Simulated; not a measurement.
# LuSi2Pt2, PBE +U with spin-orbit coupling: a self-consistent calculation at fixed positions

Program: an electronic-structure code (development build), plane waves with its own PAW datasets. The cell is a known structure type with other elements put in, then strained and with its atoms displaced. It was generated, and needn't be a real material.

## Input

Lengths are in Å, energies in eV and positions fractional. Keys for the starting density, mixing and convergence are left out.

```yaml
crystal:
  lattice:
    - [-0.04699, 4.088769, -0.019173]
    - [4.22248, -0.04699, 0.062834]
    - [2.01327, 2.043615, -4.901931]
  atoms:
    - { symbol: Lu, position: [0.03776, 0.99158, 0.98301] }
    - { symbol: Si, position: [0.348816, 0.354109, 0.249077] }
    - { symbol: Si, position: [0.584965, 0.583721, 0.740504] }
    - { symbol: Pt, position: [0.759825, 0.266552, 0.457732] }
    - { symbol: Pt, position: [0.282759, 0.741027, 0.49146] }
kpoints:
  mp_grid: { grid: [5, 5, 4], shift: [0.5, 0.0, 0.0] }
magnetization:
  noncollinear: true
  spin_orbit: true
scf:
  occupations: { method: gaussian, width: 0.0517 }
hamiltonian:
  pseudopotentials: { kind: paw_fr }
  xc: pbe
  hubbard:
    projectors: all-electron-ortho-atomic
    sites: [{ species: Lu, l: f, u_eff: 1.5 }]
basis:
  ecutwfc: 420
```

## Result

- Free energy: -41140.0961 eV per cell, -8228.0192 eV per atom (its zero depends on the PAW datasets)
- Energy extrapolated to zero smearing: -41140.0952 eV per cell
- Valence electrons: 69
- k-points at the start of the run: 51
- Spin: spinor wavefunctions, with every site's spin moment under 0.01 μB

Electrons near each atom are the smooth valence density's integral over a sphere (radii in Å: Lu 1.40, Si 1.40, Pt 1.40). The spheres may overlap, only waves up to 11 Å⁻¹ are summed, and the values aren't ionic charges.

| Atom | Electrons |
|---|---|
| Lu 1 | 22.79 |
| Si 2 | 4.12 |
| Si 3 | 4.05 |
| Pt 4 | 17.39 |
| Pt 5 | 17.38 |

Eigenvalues of the Hubbard occupation matrices (spin and orbital together):

- Lu 1 4f: 1.00 1.00 1.00 1.00 1.00 1.00 1.00 1.00 1.00 1.00 1.00 1.00 1.00 1.00

Long-wave Fourier components of the smooth valence density, as its integral over the cell times exp(-iG·r), in electrons:

| h k l | d, Å | Re | Im |
|---|---|---|---|
| 0 0 1 | 4.922 | -7.98 | -2.41 |
| 0 1 0 | 3.921 | 14.6 | 0.52 |
| 0 1 1 | 3.838 | 16.1 | 2.44 |
| 1 0 1 | 3.787 | 21.4 | -2.99 |
| 1 0 0 | 3.764 | 14.2 | -4.84 |
| 1 -1 0 | 2.970 | -2.76 | -2.48 |
| 1 1 1 | 2.904 | -2.55 | -0.44 |
| 0 1 -1 | 2.629 | 20.1 | -1.35 |
| 1 -1 1 | 2.574 | 33.0 | -2.00 |
| 1 0 2 | 2.570 | 11.3 | -1.05 |
| 0 1 2 | 2.554 | 18.1 | 5.01 |
| 1 0 -1 | 2.548 | 14.6 | -4.84 |
| 1 1 0 | 2.517 | 32.8 | -5.61 |
| 1 -1 -1 | 2.513 | 31.2 | -10.7 |

This state isn't known to be the ground state.
